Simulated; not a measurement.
# Si2Mo6, r2SCAN: a self-consistent calculation at fixed positions

Program: an electronic-structure code (development build), plane waves with its own PAW datasets. The cell matches entry 1539541 of the Crystallography Open Database, at 1.046 times its volume per atom.

## Input

Lengths are in Å, energies in eV and positions fractional. Keys for the starting density, mixing and convergence are left out.

```yaml
crystal:
  lattice:
    - [4.963114, 0.0, 0.0]
    - [0.0, 4.963114, 0.0]
    - [0.0, 0.0, 4.963114]
  atoms:
    - { symbol: Si, position: [0.0, 0.0, 0.0] }
    - { symbol: Si, position: [0.5, 0.5, 0.5] }
    - { symbol: Mo, position: [0.25, 0.0, 0.5] }
    - { symbol: Mo, position: [0.5, 0.75, 0.0] }
    - { symbol: Mo, position: [0.75, 0.0, 0.5] }
    - { symbol: Mo, position: [0.5, 0.25, 0.0] }
    - { symbol: Mo, position: [0.0, 0.5, 0.75] }
    - { symbol: Mo, position: [0.0, 0.5, 0.25] }
kpoints:
  mp_grid: { grid: [4, 4, 4], shift: [0.5, 0.5, 0.5] }
magnetization:
  spin_polarized: false
scf:
  occupations: { method: fermi_dirac }
  lower_state_search: "off"
hamiltonian:
  pseudopotentials: { kind: paw }
  xc: r2scan
basis:
  ecutwfc: 500
```

## Result

- Free energy: -31086.3047 eV per cell, -3885.7881 eV per atom (its zero depends on the PAW datasets)
- Energy extrapolated to zero smearing: -31086.2543 eV per cell
- Valence electrons: 92
- k-points at the start of the run: 4
- Spin: not polarised

Electrons near each atom are the smooth valence density's integral over a sphere (radii in Å: Si 1.40, Mo 1.40). The spheres may overlap, only waves up to 11 Å⁻¹ are summed, and the values aren't ionic charges.

| Atom | Electrons |
|---|---|
| Si 1 | 3.62 |
| Si 2 | 3.62 |
| Mo 3 | 12.87 |
| Mo 4 | 12.87 |
| Mo 5 | 12.87 |
| Mo 6 | 12.87 |
| Mo 7 | 12.87 |
| Mo 8 | 12.87 |

Long-wave Fourier components of the smooth valence density, as its integral over the cell times exp(-iG·r), in electrons:

| h k l | d, Å | Re | Im |
|---|---|---|---|
| 0 1 1 | 3.510 | -14.8 | 0.00 |
| 0 1 -1 | 3.510 | -14.8 | 0.00 |
| 1 0 1 | 3.510 | -14.8 | 0.00 |
| 1 0 -1 | 3.510 | -14.8 | 0.00 |
| 1 1 0 | 3.510 | -14.8 | 0.00 |
| 1 -1 0 | 3.510 | -14.8 | 0.00 |
| 0 0 2 | 2.482 | 13.3 | 0.00 |
| 0 2 0 | 2.482 | 13.3 | 0.00 |
| 2 0 0 | 2.482 | 13.3 | 0.00 |
| 0 1 2 | 2.220 | 20.6 | 0.00 |
| 0 1 -2 | 2.220 | 20.6 | 0.00 |
| 0 2 1 | 2.220 | -20.6 | 0.00 |
| 0 2 -1 | 2.220 | -20.6 | 0.00 |
| 1 0 2 | 2.220 | -20.6 | 0.00 |

This state isn't known to be the ground state.
